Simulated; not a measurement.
# Re3BTb, a composed functional: a self-consistent calculation at fixed positions

Program: an electronic-structure code (development build), plane waves with its own PAW datasets. The cell is a known structure type with other elements put in, at an estimated volume. It was generated, and needn't be a real material.

## Input

Lengths are in Å, energies in eV and positions fractional. Keys for the starting density, mixing and convergence are left out.

```yaml
crystal:
  lattice:
    - [4.298647, 0.0, 0.0]
    - [0.0, 4.298647, 0.0]
    - [0.0, 0.0, 4.298647]
  atoms:
    - { symbol: Re, position: [0.0, 0.5, 0.5] }
    - { symbol: Re, position: [0.5, 0.0, 0.5] }
    - { symbol: Re, position: [0.5, 0.5, 0.0] }
    - { symbol: B, position: [0.5, 0.5, 0.5] }
    - { symbol: Tb, position: [0.0, 0.0, 0.0] }
kpoints:
  mp_grid: { grid: [4, 4, 4], shift: [0.0, 0.0, 0.0] }
magnetization:
  spin_polarized: false
scf:
  occupations: { method: fermi_dirac, width: 0.0489 }
  lower_state_search: "off"
hamiltonian:
  pseudopotentials: { kind: paw }
  xc:
    exchange: { pbe: { weight: 1.0, kappa: 0.887, mu: 0.1368 } }
    correlation: lda
basis:
  ecutwfc: 420
```

## Result

- Free energy: -42561.8399 eV per cell, -8512.3680 eV per atom (its zero depends on the PAW datasets)
- Energy extrapolated to zero smearing: -42561.7190 eV per cell
- Valence electrons: 67
- k-points at the start of the run: 10
- Spin: not polarised

Electrons near each atom are the smooth valence density's integral over a sphere (radii in Å: Re 1.40, B 1.15, Tb 1.40). The spheres may overlap, only waves up to 11 Å⁻¹ are summed, and the values aren't ionic charges.

| Atom | Electrons |
|---|---|
| Re 1 | 13.70 |
| Re 2 | 13.70 |
| Re 3 | 13.70 |
| B 4 | 3.65 |
| Tb 5 | 17.12 |

Long-wave Fourier components of the smooth valence density, as its integral over the cell times exp(-iG·r), in electrons:

| h k l | d, Å | Re | Im |
|---|---|---|---|
| 0 0 1 | 4.299 | 1.48 | 0.00 |
| 0 1 0 | 4.299 | 1.48 | 0.00 |
| 1 0 0 | 4.299 | 1.48 | 0.00 |
| 0 1 1 | 3.040 | 4.89 | 0.00 |
| 0 1 -1 | 3.040 | 4.89 | 0.00 |
| 1 0 1 | 3.040 | 4.89 | 0.00 |
| 1 0 -1 | 3.040 | 4.89 | 0.00 |
| 1 1 0 | 3.040 | 4.89 | 0.00 |
| 1 -1 0 | 3.040 | 4.89 | 0.00 |
| 1 1 1 | 2.482 | 28.2 | 0.00 |
| 1 1 -1 | 2.482 | 28.2 | 0.00 |
| 1 -1 1 | 2.482 | 28.2 | 0.00 |
| 1 -1 -1 | 2.482 | 28.2 | 0.00 |
| 0 0 2 | 2.149 | 24.6 | 0.00 |

This state isn't known to be the ground state.
